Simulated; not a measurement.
# HgC6O6, r2SCAN: a self-consistent calculation at fixed positions

Program: an electronic-structure code (development build), plane waves with its own PAW datasets. The system is an isolated atom, molecule or cluster in a periodic box.

## Input

Lengths are in Å, energies in eV and positions fractional. Keys for the starting density, mixing and convergence are left out.

```yaml
crystal:
  lattice:
    - [16.422628, 0.0, 0.0]
    - [0.0, 16.422628, 0.0]
    - [0.0, 0.0, 16.422628]
  atoms:
    - { symbol: Hg, position: [0.5, 0.5, 0.5] }
    - { symbol: C, position: [0.625943773, 0.5, 0.5] }
    - { symbol: O, position: [0.695969105, 0.5, 0.5] }
    - { symbol: C, position: [0.5, 0.625943773, 0.5] }
    - { symbol: O, position: [0.5, 0.695969105, 0.5] }
    - { symbol: C, position: [0.374056227, 0.5, 0.5] }
    - { symbol: O, position: [0.304030895, 0.5, 0.5] }
    - { symbol: C, position: [0.5, 0.374056227, 0.5] }
    - { symbol: O, position: [0.5, 0.304030895, 0.5] }
    - { symbol: C, position: [0.5, 0.5, 0.625943773] }
    - { symbol: O, position: [0.5, 0.5, 0.695969105] }
    - { symbol: C, position: [0.5, 0.5, 0.374056227] }
    - { symbol: O, position: [0.5, 0.5, 0.304030895] }
kpoints:
  mp_grid: { grid: [1, 1, 1], shift: [0.0, 0.0, 0.0] }
magnetization:
  spin_polarized: false
scf:
  occupations: { method: fermi_dirac, width: 0.0185 }
  lower_state_search: "off"
hamiltonian:
  pseudopotentials: { kind: paw }
  xc: r2scan
basis:
  ecutwfc: 500
```

## Result

- Free energy: -18727.2736 eV per cell, -1440.5595 eV per atom (its zero depends on the PAW datasets)
- Energy extrapolated to zero smearing: -18727.2320 eV per cell
- Valence electrons: 80
- k-points at the start of the run: 1
- Spin: not polarised

Electrons near each atom are the smooth valence density's integral over a sphere (radii in Å: Hg 1.40, C 1.06, O 0.95). The spheres may overlap, only waves up to 11 Å⁻¹ are summed, and the values aren't ionic charges.

| Atom | Electrons |
|---|---|
| Hg 1 | 19.52 |
| C 2 | 4.85 |
| O 3 | 5.98 |
| C 4 | 4.85 |
| O 5 | 5.98 |
| C 6 | 4.85 |
| O 7 | 5.98 |
| C 8 | 4.85 |
| O 9 | 5.98 |
| C 10 | 4.85 |
| O 11 | 5.98 |
| C 12 | 4.85 |
| O 13 | 5.98 |

Long-wave Fourier components of the smooth valence density, as its integral over the cell times exp(-iG·r), in electrons:

| h k l | d, Å | Re | Im |
|---|---|---|---|
| 0 0 1 | 16.423 | -68.4 | 0.00 |
| 0 1 0 | 16.423 | -68.4 | 0.00 |
| 1 0 0 | 16.423 | -68.4 | 0.00 |
| 0 1 1 | 11.613 | 57.1 | 0.00 |
| 0 1 -1 | 11.613 | 57.1 | 0.00 |
| 1 0 1 | 11.613 | 57.1 | 0.00 |
| 1 0 -1 | 11.613 | 57.1 | 0.00 |
| 1 1 0 | 11.613 | 57.1 | 0.00 |
| 1 -1 0 | 11.613 | 57.1 | 0.00 |
| 1 1 1 | 9.482 | -46.1 | 0.00 |
| 1 1 -1 | 9.482 | -46.1 | 0.00 |
| 1 -1 1 | 9.482 | -46.1 | 0.00 |
| 1 -1 -1 | 9.482 | -46.1 | 0.00 |
| 0 0 2 | 8.211 | 47.1 | 0.00 |

This state isn't known to be the ground state.
